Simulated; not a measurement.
# Bi2Ba3Cl2O4, r2SCAN: a self-consistent calculation at fixed positions

Program: an electronic-structure code (development build), plane waves with its own PAW datasets. The cell is a crystal's, with a point defect. It was generated, and needn't be a real material.

## Input

Lengths are in Å, energies in eV and positions fractional. Keys for the starting density, mixing and convergence are left out.

```yaml
crystal:
  lattice:
    - [0.063181, 4.313207, -0.01271]
    - [4.275961, 0.063181, 0.031923]
    - [2.07649, 2.225254, -12.563805]
  atoms:
    - { symbol: Bi, position: [0.609712, 0.590925, 0.819893] }
    - { symbol: Bi, position: [0.454034, 0.42536, 0.180276] }
    - { symbol: Ba, position: [0.995652, 0.997296, 0.014343] }
    - { symbol: Ba, position: [0.235642, 0.186847, 0.662794] }
    - { symbol: Ba, position: [0.826877, 0.815027, 0.322191] }
    - { symbol: Cl, position: [0.725215, 0.709824, 0.595946] }
    - { symbol: Cl, position: [0.253314, 0.331119, 0.409832] }
    - { symbol: O, position: [0.449481, 0.504265, 0.994708] }
    - { symbol: O, position: [0.579758, 0.134526, 0.812165] }
    - { symbol: O, position: [0.05294, 0.635631, 0.821565] }
    - { symbol: O, position: [0.884999, 0.406059, 0.180344] }
kpoints:
  mp_grid: { grid: [4, 4, 2], shift: [0.5, 0.0, 0.5] }
magnetization:
  spin_polarized: false
scf:
  occupations: { method: cold, width: 0.0664 }
  lower_state_search: "off"
hamiltonian:
  pseudopotentials: { kind: paw }
  xc: r2scan
basis:
  ecutwfc: 500
```

## Result

- Free energy: -47165.9193 eV per cell, -4287.8108 eV per atom (its zero depends on the PAW datasets)
- Energy extrapolated to zero smearing: -47165.9180 eV per cell
- Valence electrons: 98
- k-points at the start of the run: 16
- Spin: not polarised

Electrons near each atom are the smooth valence density's integral over a sphere (radii in Å: Bi 1.40, Ba 1.40, Cl 1.28, O 0.95). The spheres may overlap, only waves up to 11 Å⁻¹ are summed, and the values aren't ionic charges.

| Atom | Electrons |
|---|---|
| Bi 1 | 13.31 |
| Bi 2 | 13.29 |
| Ba 3 | 7.31 |
| Ba 4 | 7.38 |
| Ba 5 | 7.42 |
| Cl 6 | 6.31 |
| Cl 7 | 6.29 |
| O 8 | 5.62 |
| O 9 | 5.77 |
| O 10 | 5.77 |
| O 11 | 5.84 |

Long-wave Fourier components of the smooth valence density, as its integral over the cell times exp(-iG·r), in electrons:

| h k l | d, Å | Re | Im |
|---|---|---|---|
| 0 0 1 | 12.572 | 14.6 | 4.60 |
| 0 0 2 | 6.286 | -17.8 | 2.26 |
| 1 0 1 | 4.254 | -8.70 | -1.90 |
| 1 0 0 | 4.245 | -11.3 | 5.50 |
| 0 1 0 | 4.224 | -21.6 | -1.24 |
| 0 1 1 | 4.203 | -16.7 | 4.10 |
| 0 0 3 | 4.191 | -12.4 | -1.29 |
| 1 0 2 | 3.844 | 2.79 | -7.23 |
| 0 1 -1 | 3.831 | -0.32 | -4.54 |
| 1 0 -1 | 3.825 | -2.88 | 6.47 |
| 0 1 2 | 3.785 | -0.37 | 2.02 |
| 1 0 3 | 3.283 | 5.53 | -8.44 |
| 0 1 -2 | 3.281 | 16.3 | -0.19 |
| 1 0 -2 | 3.263 | 8.29 | -6.28 |

This state isn't known to be the ground state.
